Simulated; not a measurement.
# Os2Ga4, HSE06: a self-consistent calculation at fixed positions

Program: an electronic-structure code (development build), plane waves with its own PAW datasets. The cell is strained, with displaced atoms. It was generated, and needn't be a real material.

## Input

Lengths are in Å, energies in eV and positions fractional. Keys for the starting density, mixing and convergence are left out.

```yaml
crystal:
  lattice:
    - [0.23245, 4.80649, 0.159395]
    - [-0.0597, -2.256175, 4.411731]
    - [4.277139, 2.605339, 0.13296]
  atoms:
    - { symbol: Os, position: [0.056336, 0.938388, 0.887455], spin: 2.0 }
    - { symbol: Os, position: [0.2234, 0.448574, 0.460951], spin: 2.0 }
    - { symbol: Ga, position: [0.667132, 0.023632, 0.697147], spin: 0.0 }
    - { symbol: Ga, position: [0.325459, 0.991117, 0.367639], spin: 0.0 }
    - { symbol: Ga, position: [0.598776, 0.583083, 0.880104], spin: 0.0 }
    - { symbol: Ga, position: [0.941074, 0.517545, 0.127925], spin: 0.0 }
kpoints:
  mp_grid: { grid: [3, 2, 3], shift: [0, 0, 0] }
magnetization:
  spin_polarized: true
scf:
  occupations: { method: fermi_dirac }
hamiltonian:
  pseudopotentials: { kind: paw }
  xc: hse06
basis:
  ecutwfc: 420
```

## Result

The hybrid ran on the mesh above. Its free energy and density were then corrected to a 5×4×4 mesh, by adding the change that a PBE run showed between the two meshes.

- Free energy: -37903.0242 eV per cell, -6317.1707 eV per atom (its zero depends on the PAW datasets)
- Valence electrons: 84
- k-points at the start of the run: 10
- Spin: collinear, with every site's spin moment under 0.01 μB

Electrons near each atom are the smooth valence density's integral over a sphere (radii in Å: Os 1.40, Ga 1.40). The spheres may overlap, only waves up to 11 Å⁻¹ are summed, and the values aren't ionic charges.

| Atom | Electrons |
|---|---|
| Os 1 | 15.39 |
| Os 2 | 15.01 |
| Ga 3 | 12.54 |
| Ga 4 | 12.74 |
| Ga 5 | 12.79 |
| Ga 6 | 12.33 |

Long-wave Fourier components of the smooth valence density, as its integral over the cell times exp(-iG·r), in electrons:

| h k l | d, Å | Re | Im |
|---|---|---|---|
| 0 1 0 | 4.483 | 1.11 | 6.31 |
| 0 0 1 | 4.146 | 1.94 | 6.65 |
| 1 0 1 | 4.005 | -5.12 | 10.8 |
| 1 -1 1 | 3.795 | 2.14 | -0.98 |
| 1 0 0 | 3.699 | 3.76 | -5.38 |
| 1 -1 0 | 3.581 | -0.55 | -3.09 |
| 0 1 1 | 3.076 | -9.96 | 20.8 |
| 0 1 -1 | 3.013 | -2.48 | -0.95 |
| 1 1 1 | 2.542 | 1.53 | 3.02 |
| 1 1 0 | 2.442 | -6.88 | -2.73 |
| 1 0 2 | 2.440 | 20.1 | -19.1 |
| 2 -1 1 | 2.391 | -0.32 | -6.72 |
| 1 -2 1 | 2.384 | 7.40 | -4.74 |
| 1 -1 2 | 2.375 | 15.7 | 20.3 |

This state isn't known to be the ground state.
